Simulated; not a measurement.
# Mn4Ni4Si4, PBE: a self-consistent calculation at fixed positions

Program: an electronic-structure code (development build), plane waves with its own PAW datasets. The cell is a known structure type with other elements put in, then strained and with its atoms displaced. It was generated, and needn't be a real material.

## Input

Lengths are in Å, energies in eV and positions fractional. Keys for the starting density, mixing and convergence are left out.

```yaml
crystal:
  lattice:
    - [5.890281, -0.043135, -0.01246]
    - [-0.027161, 3.633811, -0.033074]
    - [-0.014584, -0.061479, 6.956464]
  atoms:
    - { symbol: Mn, position: [0.995362, 0.232882, 0.157986] }
    - { symbol: Mn, position: [0.514113, 0.736418, 0.679143] }
    - { symbol: Mn, position: [0.462108, 0.209244, 0.350551] }
    - { symbol: Mn, position: [0.044626, 0.705436, 0.796609] }
    - { symbol: Ni, position: [0.16868, 0.304572, 0.534211] }
    - { symbol: Ni, position: [0.316016, 0.73557, 0.104451] }
    - { symbol: Ni, position: [0.688458, 0.242679, 0.935947] }
    - { symbol: Ni, position: [0.870386, 0.718337, 0.450974] }
    - { symbol: Si, position: [0.783663, 0.265045, 0.611658] }
    - { symbol: Si, position: [0.759871, 0.720884, 0.076518] }
    - { symbol: Si, position: [0.23696, 0.28243, 0.865394] }
    - { symbol: Si, position: [0.250549, 0.717909, 0.363583] }
kpoints:
  mp_grid: { grid: [3, 5, 3], shift: [0.0, 0.0, 0.5] }
magnetization:
  spin_polarized: false
scf:
  occupations: { method: fermi_dirac, width: 0.1014 }
  lower_state_search: "off"
hamiltonian:
  pseudopotentials: { kind: paw }
  xc: pbe
basis:
  ecutwfc: 420
```

## Result

- Free energy: -41495.1903 eV per cell, -3457.9325 eV per atom (its zero depends on the PAW datasets)
- Energy extrapolated to zero smearing: -41494.8974 eV per cell
- Valence electrons: 148
- k-points at the start of the run: 23
- Spin: not polarised

Electrons near each atom are the smooth valence density's integral over a sphere (radii in Å: Mn 1.40, Ni 1.38, Si 1.40). The spheres may overlap, only waves up to 11 Å⁻¹ are summed, and the values aren't ionic charges.

| Atom | Electrons |
|---|---|
| Mn 1 | 14.73 |
| Mn 2 | 14.52 |
| Mn 3 | 14.93 |
| Mn 4 | 15.05 |
| Ni 5 | 18.54 |
| Ni 6 | 18.23 |
| Ni 7 | 18.24 |
| Ni 8 | 18.12 |
| Si 9 | 4.08 |
| Si 10 | 4.06 |
| Si 11 | 4.11 |
| Si 12 | 5.33 |

Long-wave Fourier components of the smooth valence density, as its integral over the cell times exp(-iG·r), in electrons:

| h k l | d, Å | Re | Im |
|---|---|---|---|
| 0 0 1 | 6.956 | -5.87 | -1.71 |
| 1 0 0 | 5.890 | 7.50 | -7.66 |
| 1 0 -1 | 4.505 | 2.97 | 5.36 |
| 1 0 1 | 4.485 | -13.7 | 5.25 |
| 0 1 0 | 3.633 | -9.86 | 0.51 |
| 0 0 2 | 3.478 | 15.1 | -3.04 |
| 0 1 -1 | 3.244 | 18.2 | 3.13 |
| 0 1 1 | 3.197 | -7.50 | -9.05 |
| 1 -1 0 | 3.113 | -11.5 | 3.14 |
| 1 1 0 | 3.072 | -3.35 | 5.11 |
| 1 0 -2 | 3.001 | 28.5 | 8.11 |
| 1 0 2 | 2.989 | -16.8 | 4.98 |
| 2 0 0 | 2.945 | 7.51 | 0.94 |
| 1 -1 1 | 2.855 | -36.1 | 4.07 |

This state isn't known to be the ground state.
